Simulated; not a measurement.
# HGeNaO, r2SCAN: a self-consistent calculation at fixed positions

Program: an electronic-structure code (development build), plane waves with its own PAW datasets. The cell is a known structure type with other elements put in, at an estimated volume. It was generated, and needn't be a real material.

## Input

Lengths are in Å, energies in eV and positions fractional. Keys for the starting density, mixing and convergence are left out.

```yaml
crystal:
  lattice:
    - [1.935556, 3.352481, 0.0]
    - [-1.935556, 3.352481, 0.0]
    - [0.0, 0.0, 4.572889]
  atoms:
    - { symbol: H, position: [0.6667, 0.6666, 0.9067] }
    - { symbol: Ge, position: [0.3333, 0.3334, 0.4352] }
    - { symbol: Na, position: [0.0, 0.0, 0.0] }
    - { symbol: O, position: [0.6667, 0.6666, 0.5567] }
kpoints:
  mp_grid: { grid: [5, 5, 4], shift: [0.0, 0.0, 0.5] }
magnetization:
  spin_polarized: false
scf:
  occupations: { method: fermi_dirac }
  lower_state_search: "off"
hamiltonian:
  pseudopotentials: { kind: paw }
  xc: r2scan
basis:
  ecutwfc: 500
```

## Result

- Free energy: -6372.8980 eV per cell, -1593.2245 eV per atom (its zero depends on the PAW datasets)
- Energy extrapolated to zero smearing: -6372.8905 eV per cell
- Valence electrons: 30
- k-points at the start of the run: 30
- Spin: not polarised

Electrons near each atom are the smooth valence density's integral over a sphere (radii in Å: H 0.66, Ge 1.40, Na 1.40, O 0.95). The spheres may overlap, only waves up to 11 Å⁻¹ are summed, and the values aren't ionic charges.

| Atom | Electrons |
|---|---|
| H 1 | 0.53 |
| Ge 2 | 12.55 |
| Na 3 | 8.29 |
| O 4 | 5.47 |

Long-wave Fourier components of the smooth valence density, as its integral over the cell times exp(-iG·r), in electrons:

| h k l | d, Å | Re | Im |
|---|---|---|---|
| 0 0 1 | 4.573 | -7.14 | -2.31 |
| 0 1 0 | 3.353 | -0.97 | -4.10 |
| 1 0 0 | 3.353 | -0.96 | -4.10 |
| 1 1 0 | 3.353 | -0.96 | 4.10 |
| 0 1 1 | 2.704 | 7.55 | 5.19 |
| 0 1 -1 | 2.704 | 16.8 | 3.27 |
| 1 0 1 | 2.704 | 7.55 | 5.19 |
| 1 0 -1 | 2.704 | 16.8 | 3.27 |
| 1 1 1 | 2.704 | 16.8 | -3.27 |
| 1 1 -1 | 2.704 | 7.55 | -5.19 |
| 0 0 2 | 2.286 | 14.2 | 3.91 |
| 1 2 0 | 1.936 | 15.5 | 0.00 |
| 1 -1 0 | 1.936 | 15.5 | 0.00 |
| 2 1 0 | 1.936 | 15.5 | 0.00 |

This state isn't known to be the ground state.
